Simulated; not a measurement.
# RbIS3, r2SCAN: a self-consistent calculation at fixed positions

Program: an electronic-structure code (development build), plane waves with its own PAW datasets. The cell is a known structure type with other elements put in, at an estimated volume. It was generated, and needn't be a real material.

## Input

Lengths are in Å, energies in eV and positions fractional. Keys for the starting density, mixing and convergence are left out.

```yaml
crystal:
  lattice:
    - [5.027234, 0.0, 0.0]
    - [0.0, 5.027234, 0.0]
    - [0.0, 0.0, 5.027234]
  atoms:
    - { symbol: Rb, position: [0.0, 0.0, 0.0] }
    - { symbol: I, position: [0.5, 0.5, 0.5] }
    - { symbol: S, position: [0.5, 0.5, 0.0] }
    - { symbol: S, position: [0.0, 0.5, 0.5] }
    - { symbol: S, position: [0.5, 0.0, 0.5] }
kpoints:
  mp_grid: { grid: [4, 4, 4], shift: [0.5, 0.5, 0.5] }
magnetization:
  spin_polarized: false
scf:
  occupations: { method: gaussian, width: 0.152 }
  lower_state_search: "off"
hamiltonian:
  pseudopotentials: { kind: paw }
  xc: r2scan
basis:
  ecutwfc: 500
```

## Result

- Free energy: -13522.6303 eV per cell, -2704.5261 eV per atom (its zero depends on the PAW datasets)
- Energy extrapolated to zero smearing: -13522.6270 eV per cell
- Valence electrons: 44
- k-points at the start of the run: 4
- Spin: not polarised

Electrons near each atom are the smooth valence density's integral over a sphere (radii in Å: Rb 1.40, I 1.40, S 1.32). The spheres may overlap, only waves up to 11 Å⁻¹ are summed, and the values aren't ionic charges.

| Atom | Electrons |
|---|---|
| Rb 1 | 7.46 |
| I 2 | 15.07 |
| S 3 | 5.30 |
| S 4 | 5.30 |
| S 5 | 5.30 |

Long-wave Fourier components of the smooth valence density, as its integral over the cell times exp(-iG·r), in electrons:

| h k l | d, Å | Re | Im |
|---|---|---|---|
| 0 0 1 | 5.027 | -11.4 | 0.00 |
| 0 1 0 | 5.027 | -11.4 | 0.00 |
| 1 0 0 | 5.027 | -11.4 | 0.00 |
| 0 1 1 | 3.555 | 12.8 | 0.00 |
| 0 1 -1 | 3.555 | 12.8 | 0.00 |
| 1 0 1 | 3.555 | 12.8 | 0.00 |
| 1 0 -1 | 3.555 | 12.8 | 0.00 |
| 1 1 0 | 3.555 | 12.8 | 0.00 |
| 1 -1 0 | 3.555 | 12.8 | 0.00 |
| 1 1 1 | 2.902 | 1.69 | 0.00 |
| 1 1 -1 | 2.902 | 1.69 | 0.00 |
| 1 -1 1 | 2.902 | 1.69 | 0.00 |
| 1 -1 -1 | 2.902 | 1.69 | 0.00 |
| 0 0 2 | 2.514 | 17.0 | 0.00 |

This state isn't known to be the ground state.
